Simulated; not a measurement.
# InK4As2, r2SCAN: a self-consistent calculation at fixed positions

Program: an electronic-structure code (development build), plane waves with its own PAW datasets. The cell is a known structure type with other elements put in, at an estimated volume, with no exact symmetry. It was generated, and needn't be a real material.

## Input

Lengths are in Å, energies in eV and positions fractional. Keys for the starting density, mixing and convergence are left out.

```yaml
crystal:
  lattice:
    - [3.06169459, 5.17036364, -0.09455935]
    - [-2.9578576, 5.11041258, -0.06216541]
    - [-0.08365328, -3.56390725, 9.1372884]
  atoms:
    - { symbol: In, position: [0.978843, 0.996767, 0.013346] }
    - { symbol: K, position: [0.367445, 0.385824, 0.119243] }
    - { symbol: K, position: [0.638355, 0.583193, 0.85373] }
    - { symbol: As, position: [0.112254, 0.068673, 0.242023] }
    - { symbol: As, position: [0.90589, 0.921583, 0.762508] }
    - { symbol: K, position: [0.187782, 0.22123, 0.616997] }
    - { symbol: K, position: [0.79414, 0.7769, 0.366475] }
kpoints:
  mp_grid: { grid: [4, 4, 2], shift: [0.5, 0.5, 0.0] }
magnetization:
  spin_polarized: false
scf:
  occupations: { method: gaussian, width: 0.1823 }
  lower_state_search: "off"
hamiltonian:
  pseudopotentials: { kind: paw }
  xc: r2scan
basis:
  ecutwfc: 500
```

## Result

- Free energy: -21512.1879 eV per cell, -3073.1697 eV per atom (its zero depends on the PAW datasets)
- Energy extrapolated to zero smearing: -21512.1609 eV per cell
- Valence electrons: 79
- k-points at the start of the run: 16
- Spin: not polarised

Electrons near each atom are the smooth valence density's integral over a sphere (radii in Å: In 1.40, K 1.40, As 1.40). The spheres may overlap, only waves up to 11 Å⁻¹ are summed, and the values aren't ionic charges.

| Atom | Electrons |
|---|---|
| In 1 | 12.05 |
| K 2 | 7.82 |
| K 3 | 7.83 |
| As 4 | 14.39 |
| As 5 | 14.14 |
| K 6 | 7.81 |
| K 7 | 7.81 |

Long-wave Fourier components of the smooth valence density, as its integral over the cell times exp(-iG·r), in electrons:

| h k l | d, Å | Re | Im |
|---|---|---|---|
| 0 0 1 | 9.082 | 13.3 | -0.68 |
| 1 0 0 | 5.121 | 26.6 | 0.64 |
| 1 1 -1 | 5.077 | 28.6 | 2.26 |
| 0 1 0 | 5.054 | 24.9 | -0.15 |
| 1 0 -1 | 4.930 | 16.2 | 1.31 |
| 0 1 -1 | 4.826 | 10.4 | 2.15 |
| 1 1 0 | 4.760 | 11.0 | 0.64 |
| 0 0 2 | 4.541 | -16.6 | -1.14 |
| 1 1 -2 | 4.162 | -5.31 | 3.86 |
| 1 0 1 | 4.104 | -10.9 | 1.19 |
| 0 1 1 | 4.095 | -4.80 | -2.54 |
| 1 0 -2 | 3.823 | 12.9 | 0.79 |
| 0 1 -2 | 3.754 | 9.07 | -1.17 |
| 1 1 1 | 3.683 | 9.59 | 4.25 |

This state isn't known to be the ground state.
